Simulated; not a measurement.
# Si2La2Ru2, PBE: a self-consistent calculation at fixed positions

Program: an electronic-structure code (development build), plane waves with its own PAW datasets. The cell is strained, with displaced atoms. It was generated, and needn't be a real material.

## Input

Lengths are in Å, energies in eV and positions fractional. Keys for the starting density, mixing and convergence are left out.

```yaml
crystal:
  lattice:
    - [4.170644, -0.028501, 0.044699]
    - [-0.028501, 4.254528, 0.012388]
    - [0.075132, 0.020823, 7.015774]
  atoms:
    - { symbol: Si, position: [0.257567, 0.263742, 0.187691] }
    - { symbol: Si, position: [0.741922, 0.749872, 0.827382] }
    - { symbol: La, position: [0.233842, 0.222587, 0.671125] }
    - { symbol: La, position: [0.730843, 0.759915, 0.332032] }
    - { symbol: Ru, position: [0.772478, 0.266943, 0.991029] }
    - { symbol: Ru, position: [0.264405, 0.760948, 0.99031] }
kpoints:
  mp_grid: { grid: [4, 4, 3], shift: [0.0, 0.0, 0.0] }
magnetization:
  spin_polarized: false
scf:
  occupations: { method: fermi_dirac }
  lower_state_search: "off"
hamiltonian:
  pseudopotentials: { kind: paw }
  xc: pbe
basis:
  ecutwfc: 420
```

## Result

- Free energy: -25533.5187 eV per cell, -4255.5865 eV per atom (its zero depends on the PAW datasets)
- Energy extrapolated to zero smearing: -25533.4331 eV per cell
- Valence electrons: 62
- k-points at the start of the run: 26
- Spin: not polarised

Electrons near each atom are the smooth valence density's integral over a sphere (radii in Å: Si 1.40, La 1.40, Ru 1.40). The spheres may overlap, only waves up to 11 Å⁻¹ are summed, and the values aren't ionic charges.

| Atom | Electrons |
|---|---|
| Si 1 | 3.59 |
| Si 2 | 3.92 |
| La 3 | 8.32 |
| La 4 | 8.28 |
| Ru 5 | 15.38 |
| Ru 6 | 15.40 |

Long-wave Fourier components of the smooth valence density, as its integral over the cell times exp(-iG·r), in electrons:

| h k l | d, Å | Re | Im |
|---|---|---|---|
| 0 0 1 | 7.014 | 23.2 | 1.67 |
| 0 1 0 | 4.254 | 0.85 | 0.11 |
| 1 0 0 | 4.170 | 0.28 | -0.10 |
| 0 1 1 | 3.647 | 5.05 | 0.73 |
| 0 1 -1 | 3.628 | -7.18 | -0.57 |
| 1 0 1 | 3.619 | 6.76 | 1.09 |
| 1 0 -1 | 3.551 | -5.56 | -1.04 |
| 0 0 2 | 3.507 | 14.1 | 2.90 |
| 1 -1 0 | 2.998 | -9.25 | 1.10 |
| 1 1 0 | 2.958 | 8.93 | -5.07 |
| 1 -1 1 | 2.768 | -19.8 | -0.62 |
| 1 -1 -1 | 2.746 | -21.0 | 1.35 |
| 1 1 1 | 2.745 | 20.9 | -2.00 |
| 0 1 2 | 2.714 | -7.46 | -0.09 |

This state isn't known to be the ground state.
